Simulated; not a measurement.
# N6Sb2, PBE: a self-consistent calculation at fixed positions

Program: an electronic-structure code (development build), plane waves with its own PAW datasets. The cell is a known structure type with other elements put in, at an estimated volume. It was generated, and needn't be a real material.

## Input

Lengths are in Å, energies in eV and positions fractional. Keys for the starting density, mixing and convergence are left out.

```yaml
crystal:
  lattice:
    - [4.380594, 0.0, 0.0]
    - [0.0, 4.380594, 0.0]
    - [0.0, 0.0, 4.380594]
  atoms:
    - { symbol: "N", position: [0.25, 0.0, 0.5] }
    - { symbol: "N", position: [0.5, 0.75, 0.0] }
    - { symbol: "N", position: [0.75, 0.0, 0.5] }
    - { symbol: "N", position: [0.5, 0.25, 0.0] }
    - { symbol: "N", position: [0.0, 0.5, 0.75] }
    - { symbol: "N", position: [0.0, 0.5, 0.25] }
    - { symbol: Sb, position: [0.0, 0.0, 0.0] }
    - { symbol: Sb, position: [0.5, 0.5, 0.5] }
kpoints:
  mp_grid: { grid: [4, 4, 4], shift: [0.5, 0.5, 0.5] }
magnetization:
  spin_polarized: false
scf:
  occupations: { method: fermi_dirac }
  lower_state_search: "off"
hamiltonian:
  pseudopotentials: { kind: paw }
  xc: pbe
basis:
  ecutwfc: 420
```

## Result

- Free energy: -15252.1009 eV per cell, -1906.5126 eV per atom (its zero depends on the PAW datasets)
- Energy extrapolated to zero smearing: -15251.9217 eV per cell
- Valence electrons: 60
- k-points at the start of the run: 4
- Spin: not polarised

Electrons near each atom are the smooth valence density's integral over a sphere (radii in Å: N 1.02, Sb 1.40). The spheres may overlap, only waves up to 11 Å⁻¹ are summed, and the values aren't ionic charges.

| Atom | Electrons |
|---|---|
| N 1 | 4.48 |
| N 2 | 4.48 |
| N 3 | 4.48 |
| N 4 | 4.48 |
| N 5 | 4.48 |
| N 6 | 4.48 |
| Sb 7 | 12.92 |
| Sb 8 | 12.92 |

Long-wave Fourier components of the smooth valence density, as its integral over the cell times exp(-iG·r), in electrons:

| h k l | d, Å | Re | Im |
|---|---|---|---|
| 0 1 1 | 3.098 | 11.2 | 0.00 |
| 0 1 -1 | 3.098 | 11.2 | 0.00 |
| 1 0 1 | 3.098 | 11.2 | 0.00 |
| 1 0 -1 | 3.098 | 11.2 | 0.00 |
| 1 1 0 | 3.098 | 11.2 | 0.00 |
| 1 -1 0 | 3.098 | 11.2 | 0.00 |
| 0 0 2 | 2.190 | 17.2 | 0.00 |
| 0 2 0 | 2.190 | 17.2 | 0.00 |
| 2 0 0 | 2.190 | 17.2 | 0.00 |
| 0 1 2 | 1.959 | 7.63 | 0.00 |
| 0 1 -2 | 1.959 | 7.63 | 0.00 |
| 0 2 1 | 1.959 | -7.63 | 0.00 |
| 0 2 -1 | 1.959 | -7.63 | 0.00 |
| 1 0 2 | 1.959 | -7.63 | 0.00 |

This state isn't known to be the ground state.
